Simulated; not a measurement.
# Sc2Al2S2Ni2, PBE +U with spin-orbit coupling: a self-consistent calculation at fixed positions

Program: an electronic-structure code (development build), plane waves with its own PAW datasets. The cell is a known structure type with other elements put in, then strained and with its atoms displaced. It was generated, and needn't be a real material.

## Input

Lengths are in Å, energies in eV and positions fractional. Keys for the starting density, mixing and convergence are left out.

```yaml
crystal:
  lattice:
    - [1.81415, 3.08539, 0.055679]
    - [-1.827016, 3.092818, 0.024544]
    - [0.100168, -1.916772, 10.87799]
  atoms:
    - { symbol: Sc, position: [0.965365, 0.01822, 0.002921] }
    - { symbol: Sc, position: [0.529234, 0.490105, 0.496157] }
    - { symbol: Al, position: [0.741311, 0.74308, 0.216814] }
    - { symbol: Al, position: [0.247663, 0.259282, 0.785201] }
    - { symbol: S, position: [0.182557, 0.197055, 0.588271] }
    - { symbol: S, position: [0.794208, 0.787509, 0.39479] }
    - { symbol: Ni, position: [0.621137, 0.663162, 0.861816], spin: 2, spin_axis: [0.00907, -0.17353, 0.98479] }
    - { symbol: Ni, position: [0.377629, 0.373747, 0.143794], spin: 2, spin_axis: [0.00907, -0.17353, 0.98479] }
kpoints:
  mp_grid: { grid: [6, 6, 2], shift: [0.5, 0.5, 0.0] }
magnetization:
  noncollinear: true
  spin_orbit: true
scf:
  occupations: { method: fermi_dirac }
hamiltonian:
  pseudopotentials: { kind: paw_fr }
  xc: pbe
  hubbard:
    projectors: all-electron-ortho-atomic
    sites: [{ species: Ni, l: d, u_eff: 1.75 }]
basis:
  ecutwfc: 420
```

## Result

- Free energy: -18831.2955 eV per cell, -2353.9119 eV per atom (its zero depends on the PAW datasets)
- Energy extrapolated to zero smearing: -18831.2401 eV per cell
- Valence electrons: 76
- k-points at the start of the run: 72
- Spin: spinor wavefunctions, with every site's spin moment under 0.01 μB

Electrons near each atom are the smooth valence density's integral over a sphere (radii in Å: Sc 1.40, Al 1.40, S 1.32, Ni 1.38). The spheres may overlap, only waves up to 11 Å⁻¹ are summed, and the values aren't ionic charges.

| Atom | Electrons |
|---|---|
| Sc 1 | 9.76 |
| Sc 2 | 10.45 |
| Al 3 | 3.07 |
| Al 4 | 2.73 |
| S 5 | 5.85 |
| S 6 | 5.92 |
| Ni 7 | 18.07 |
| Ni 8 | 18.08 |

Eigenvalues of the Hubbard occupation matrices (spin and orbital together):

- Ni 7 3d: 0.89 0.89 0.90 0.90 0.91 0.91 0.91 0.91 0.93 0.93
- Ni 8 3d: 0.89 0.89 0.90 0.90 0.91 0.91 0.92 0.92 0.93 0.93

Long-wave Fourier components of the smooth valence density, as its integral over the cell times exp(-iG·r), in electrons:

| h k l | d, Å | Re | Im |
|---|---|---|---|
| 0 0 1 | 10.901 | 14.2 | -1.34 |
| 0 0 2 | 5.450 | 11.3 | 0.73 |
| 0 0 3 | 3.634 | -25.8 | 0.77 |
| 0 1 0 | 3.128 | -15.5 | 0.94 |
| 1 0 0 | 3.124 | -18.2 | 2.76 |
| 0 1 -1 | 3.087 | 13.6 | -0.97 |
| 1 1 -1 | 3.067 | -21.4 | 4.04 |
| 1 0 -1 | 3.059 | 9.15 | 0.05 |
| 1 1 0 | 3.049 | 4.37 | -0.40 |
| 1 0 1 | 2.951 | -12.4 | 0.80 |
| 0 1 1 | 2.932 | -11.9 | 3.49 |
| 1 1 -2 | 2.864 | -11.2 | 1.86 |
| 0 1 -2 | 2.834 | 28.2 | -2.81 |
| 1 1 1 | 2.821 | 23.0 | -0.44 |

This state isn't known to be the ground state.
